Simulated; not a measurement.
# Cu2Li2, PBE +U: a self-consistent calculation at fixed positions

Program: an electronic-structure code (development build), plane waves with its own PAW datasets. The cell is a known structure type with other elements put in, then strained and with its atoms displaced. It was generated, and needn't be a real material.

## Input

Lengths are in Å, energies in eV and positions fractional. Keys for the starting density, mixing and convergence are left out.

```yaml
crystal:
  lattice:
    - [0.002173, 2.997662, 2.991517]
    - [2.987648, 0.012454, 2.981236]
    - [3.006771, 3.006503, -0.006669]
  atoms:
    - { symbol: Cu, position: [0.716981, 0.746874, 0.747155], spin: 1, spin_axis: [0.70714, 0.70707, -0.00157] }
    - { symbol: Cu, position: [0.976043, 0.009009, 0.004491], spin: -1, spin_axis: [0.70714, 0.70707, -0.00157] }
    - { symbol: Li, position: [0.46123, 0.489607, 0.548468] }
    - { symbol: Li, position: [0.264895, 0.217973, 0.250641] }
kpoints:
  mp_grid: { grid: [5, 5, 5], shift: [0.5, 0.5, 0.0] }
magnetization:
  noncollinear: true
  spin_orbit: false
scf:
  occupations: { method: gaussian, width: 0.0245 }
hamiltonian:
  pseudopotentials: { kind: paw }
  xc: pbe
  hubbard:
    projectors: all-electron-ortho-atomic
    sites: [{ species: Cu, l: d, u_eff: 3.64 }]
basis:
  ecutwfc: 420
```

## Result

- Free energy: -13659.3626 eV per cell, -3414.8407 eV per atom (its zero depends on the PAW datasets)
- Energy extrapolated to zero smearing: -13659.3624 eV per cell
- Valence electrons: 44
- k-points at the start of the run: 125
- Spin: spinor wavefunctions, with every site's spin moment under 0.01 μB

Electrons near each atom are the smooth valence density's integral over a sphere (radii in Å: Cu 1.40, Li 1.40). The spheres may overlap, only waves up to 11 Å⁻¹ are summed, and the values aren't ionic charges.

| Atom | Electrons |
|---|---|
| Cu 1 | 18.56 |
| Cu 2 | 18.56 |
| Li 3 | 2.88 |
| Li 4 | 2.88 |

Eigenvalues of the Hubbard occupation matrices (spin and orbital together):

- Cu 1 3d: 0.99 0.99 0.99 0.99 0.99 0.99 0.99 0.99 0.99 0.99
- Cu 2 3d: 0.99 0.99 0.99 0.99 0.99 0.99 0.99 0.99 0.99 0.99

Long-wave Fourier components of the smooth valence density, as its integral over the cell times exp(-iG·r), in electrons:

| h k l | d, Å | Re | Im |
|---|---|---|---|
| 0 0 1 | 3.470 | 13.3 | 13.6 |
| 1 1 1 | 3.460 | 17.0 | -12.0 |
| 1 0 0 | 3.457 | 9.95 | 15.0 |
| 0 1 0 | 3.441 | 13.5 | 12.5 |
| 0 1 1 | 2.996 | -0.06 | -2.58 |
| 1 0 1 | 2.996 | 0.27 | -1.42 |
| 1 1 0 | 2.990 | 0.23 | -1.56 |
| 1 1 2 | 2.126 | 26.4 | 3.24 |
| 1 0 -1 | 2.122 | 26.2 | 5.02 |
| 2 1 1 | 2.118 | 25.3 | 8.13 |
| 0 1 -1 | 2.115 | 26.7 | 0.55 |
| 1 -1 0 | 2.111 | 26.2 | 4.48 |
| 1 2 1 | 2.110 | 26.3 | 3.77 |
| 0 1 2 | 1.812 | 9.52 | -9.53 |

This state isn't known to be the ground state.
